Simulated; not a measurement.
# S6Ba2Ag2Er2, r2SCAN: a self-consistent calculation at fixed positions

Program: an electronic-structure code (development build), plane waves with its own PAW datasets. The cell is a slab in vacuum. It was generated, and needn't be a real material.

## Input

Lengths are in Å, energies in eV and positions fractional. Keys for the starting density, mixing and convergence are left out.

```yaml
crystal:
  lattice:
    - [4.059516, 0.0, 0.0]
    - [0.012984, -8.608754, 0.0]
    - [0.0, 0.0, 23.19677122]
  atoms:
    - { symbol: S, position: [0.261406, 0.625931, 0.50008615] }
    - { symbol: S, position: [0.208108, 0.901989, 0.63356969] }
    - { symbol: S, position: [0.276538, 0.332241, 0.36643031] }
    - { symbol: S, position: [0.763365, 0.10486, 0.5034364] }
    - { symbol: S, position: [0.305304, 0.885416, 0.38042968] }
    - { symbol: S, position: [0.293901, 0.295777, 0.62923968] }
    - { symbol: Ba, position: [0.738286, 0.623466, 0.60325743] }
    - { symbol: Ba, position: [0.764221, 0.6084, 0.40083972] }
    - { symbol: Ag, position: [0.236897, 0.905259, 0.5094729] }
    - { symbol: Ag, position: [0.273404, 0.304344, 0.49012193] }
    - { symbol: Er, position: [0.784515, 0.129903, 0.61345885] }
    - { symbol: Er, position: [0.731, 0.099791, 0.37612273] }
kpoints:
  mp_grid: { grid: [5, 2, 1], shift: [0.5, 0.5, 0.0] }
magnetization:
  spin_polarized: false
scf:
  occupations: { method: fermi_dirac }
hamiltonian:
  pseudopotentials: { kind: paw }
  xc: r2scan
efield:
  axis: 3
  dipole_correction: true
basis:
  ecutwfc: 500
```

## Result

- Free energy: -56783.1738 eV per cell, -4731.9312 eV per atom (its zero depends on the PAW datasets)
- Energy extrapolated to zero smearing: -56782.7675 eV per cell
- Valence electrons: 138
- k-points at the start of the run: 5
- Spin: not polarised

Electrons near each atom are the smooth valence density's integral over a sphere (radii in Å: S 1.32, Ba 1.40, Ag 1.40, Er 1.40). The spheres may overlap, only waves up to 11 Å⁻¹ are summed, and the values aren't ionic charges.

| Atom | Electrons |
|---|---|
| S 1 | 5.41 |
| S 2 | 5.30 |
| S 3 | 5.30 |
| S 4 | 5.40 |
| S 5 | 5.38 |
| S 6 | 5.43 |
| Ba 7 | 7.33 |
| Ba 8 | 7.36 |
| Ag 9 | 18.00 |
| Ag 10 | 17.89 |
| Er 11 | 20.05 |
| Er 12 | 19.86 |

Long-wave Fourier components of the smooth valence density, as the integral over the cell of the density times exp(-iG·r), in electrons:

| h k l | d, Å | Re | Im |
|---|---|---|---|
| 0 0 1 | 23.197 | -114 | -0.50 |
| 0 0 2 | 11.598 | 55.6 | -0.05 |
| 0 1 0 | 8.609 | 31.8 | -25.3 |
| 0 1 1 | 8.071 | -25.0 | 19.7 |
| 0 1 -1 | 8.071 | -24.4 | 18.5 |
| 0 0 3 | 7.732 | 0.92 | 1.72 |
| 0 1 2 | 6.913 | 7.87 | -6.40 |
| 0 1 -2 | 6.913 | 7.79 | -2.64 |
| 0 0 4 | 5.799 | -26.2 | -3.39 |
| 0 1 3 | 5.753 | 8.68 | -5.00 |
| 0 1 -3 | 5.753 | 8.05 | -13.2 |
| 0 1 4 | 4.810 | -13.8 | 6.89 |
| 0 1 -4 | 4.810 | -15.2 | 20.6 |
| 0 0 5 | 4.639 | 13.4 | 3.51 |

This state isn't known to be the ground state. Spin polarisation was switched off, and a magnetic state may lie much lower.
